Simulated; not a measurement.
# O6Ti2Br2Sm2, PBE: a self-consistent calculation at fixed positions

Program: an electronic-structure code (development build), plane waves with its own PAW datasets. The cell is a known structure type with other elements put in, then strained and with its atoms displaced. It was generated, and needn't be a real material.

## Input

Lengths are in Å, energies in eV and positions fractional. Keys for the starting density, mixing and convergence are left out.

```yaml
crystal:
  lattice:
    - [0.009183, 3.840651, 0.033354]
    - [4.82905, -1.909008, 0.024031]
    - [-2.034118, 1.833858, -9.734467]
  atoms:
    - { symbol: O, position: [0.630004, 0.035895, 0.737601] }
    - { symbol: O, position: [0.359243, 0.971181, 0.251587] }
    - { symbol: Ti, position: [0.624917, 0.813077, 0.563941] }
    - { symbol: Ti, position: [0.368345, 0.18899, 0.435449] }
    - { symbol: O, position: [0.424593, 0.474053, 0.618221] }
    - { symbol: O, position: [0.588632, 0.534057, 0.377959] }
    - { symbol: Br, position: [0.109263, 0.32408, 0.098555] }
    - { symbol: Br, position: [0.885982, 0.680673, 0.901811] }
    - { symbol: Sm, position: [0.228546, 0.234181, 0.799078] }
    - { symbol: Sm, position: [0.775106, 0.760651, 0.20509] }
    - { symbol: O, position: [0.81953, 0.10238, 0.437113] }
    - { symbol: O, position: [0.166865, 0.896906, 0.560631] }
kpoints:
  mp_grid: { grid: [5, 4, 2], shift: [0.5, 0.5, 0.0] }
magnetization:
  spin_polarized: false
scf:
  occupations: { method: fermi_dirac }
  lower_state_search: "off"
hamiltonian:
  pseudopotentials: { kind: paw }
  xc: pbe
basis:
  ecutwfc: 420
```

## Result

- Free energy: -30469.5130 eV per cell, -2539.1261 eV per atom (its zero depends on the PAW datasets)
- Energy extrapolated to zero smearing: -30468.7484 eV per cell
- Valence electrons: 106
- k-points at the start of the run: 20
- Spin: not polarised

Electrons near each atom are the smooth valence density's integral over a sphere (radii in Å: O 0.95, Ti 1.40, Br 1.40, Sm 1.40). The spheres may overlap, only waves up to 11 Å⁻¹ are summed, and the values aren't ionic charges.

| Atom | Electrons |
|---|---|
| O 1 | 5.80 |
| O 2 | 5.75 |
| Ti 3 | 12.21 |
| Ti 4 | 11.97 |
| O 5 | 5.74 |
| O 6 | 5.74 |
| Br 7 | 6.21 |
| Br 8 | 6.21 |
| Sm 9 | 13.87 |
| Sm 10 | 13.89 |
| O 11 | 5.76 |
| O 12 | 5.76 |

Long-wave Fourier components of the smooth valence density, as its integral over the cell times exp(-iG·r), in electrons:

| h k l | d, Å | Re | Im |
|---|---|---|---|
| 0 0 1 | 9.733 | -21.5 | -0.37 |
| 0 0 2 | 4.866 | -6.21 | -0.06 |
| 0 1 0 | 4.723 | 13.3 | 0.12 |
| 0 1 -1 | 4.656 | -21.9 | -0.73 |
| 0 1 1 | 3.933 | 1.84 | 0.04 |
| 0 1 -2 | 3.820 | -21.1 | 0.25 |
| 1 0 0 | 3.562 | -13.1 | 0.15 |
| 1 -1 1 | 3.539 | -10.9 | -0.58 |
| 1 -1 0 | 3.459 | 27.5 | -0.96 |
| 1 0 1 | 3.443 | 28.2 | -1.14 |
| 1 0 -1 | 3.255 | 6.72 | -0.09 |
| 0 0 3 | 3.244 | -18.0 | 0.82 |
| 1 -1 2 | 3.207 | 8.60 | 2.10 |
| 0 1 2 | 3.078 | 13.9 | -0.29 |

This state isn't known to be the ground state.
